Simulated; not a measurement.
# InKRb2F6, PBE: a self-consistent calculation at fixed positions

Program: an electronic-structure code (development build), plane waves with its own PAW datasets. The cell matches entry 1529483 of the Crystallography Open Database, at 1.027 times its volume per atom.

## Input

Lengths are in Å, energies in eV and positions fractional. Keys for the starting density, mixing and convergence are left out.

```yaml
crystal:
  lattice:
    - [0.0, 6.477972, 0.0]
    - [6.477972, 0.0, 0.0]
    - [3.238986, 3.238986, -4.590688]
  atoms:
    - { symbol: In, position: [0.0, 0.0, 0.0] }
    - { symbol: K, position: [0.5, 0.5, 0.0] }
    - { symbol: Rb, position: [0.75, 0.25, 0.5] }
    - { symbol: Rb, position: [0.25, 0.75, 0.5] }
    - { symbol: F, position: [0.261, 0.807, 1.0] }
    - { symbol: F, position: [0.807, 0.739, 0.0] }
    - { symbol: F, position: [0.739, 0.193, 0.0] }
    - { symbol: F, position: [0.193, 0.261, 0.0] }
    - { symbol: F, position: [0.214, 0.214, 0.572] }
    - { symbol: F, position: [0.786, 0.786, 0.428] }
kpoints:
  mp_grid: { grid: [4, 4, 4], shift: [0.0, 0.0, 0.0] }
magnetization:
  spin_polarized: false
scf:
  occupations: { method: fermi_dirac }
  lower_state_search: "off"
hamiltonian:
  pseudopotentials: { kind: paw }
  xc: pbe
basis:
  ecutwfc: 420
```

## Result

- Free energy: -18530.8943 eV per cell, -1853.0894 eV per atom (its zero depends on the PAW datasets)
- Energy extrapolated to zero smearing: -18530.8943 eV per cell
- Valence electrons: 82
- k-points at the start of the run: 14
- Spin: not polarised

Electrons near each atom are the smooth valence density's integral over a sphere (radii in Å: In 1.40, K 1.40, Rb 1.40, F 0.96). The spheres may overlap, only waves up to 11 Å⁻¹ are summed, and the values aren't ionic charges.

| Atom | Electrons |
|---|---|
| In 1 | 11.90 |
| K 2 | 7.91 |
| Rb 3 | 7.44 |
| Rb 4 | 7.44 |
| F 5 | 6.70 |
| F 6 | 6.70 |
| F 7 | 6.70 |
| F 8 | 6.70 |
| F 9 | 6.73 |
| F 10 | 6.73 |

Long-wave Fourier components of the smooth valence density, as its integral over the cell times exp(-iG·r), in electrons:

| h k l | d, Å | Re | Im |
|---|---|---|---|
| 0 1 0 | 5.293 | 9.87 | 0.00 |
| 0 1 1 | 5.293 | 9.87 | 0.00 |
| 1 0 0 | 5.293 | 9.87 | 0.00 |
| 1 0 1 | 5.293 | 9.87 | 0.00 |
| 0 0 1 | 4.591 | 18.5 | 0.00 |
| 1 1 1 | 4.581 | 16.4 | 0.00 |
| 1 -1 0 | 4.581 | 16.4 | 0.00 |
| 1 1 0 | 3.243 | 11.6 | 0.00 |
| 1 1 2 | 3.243 | 11.6 | 0.00 |
| 1 -1 1 | 3.243 | 11.6 | 0.00 |
| 1 -1 -1 | 3.243 | 11.6 | 0.00 |
| 0 2 1 | 3.239 | 13.9 | 0.00 |
| 2 0 1 | 3.239 | 13.9 | 0.00 |
| 0 1 2 | 2.767 | -1.37 | 0.00 |

This state isn't known to be the ground state.
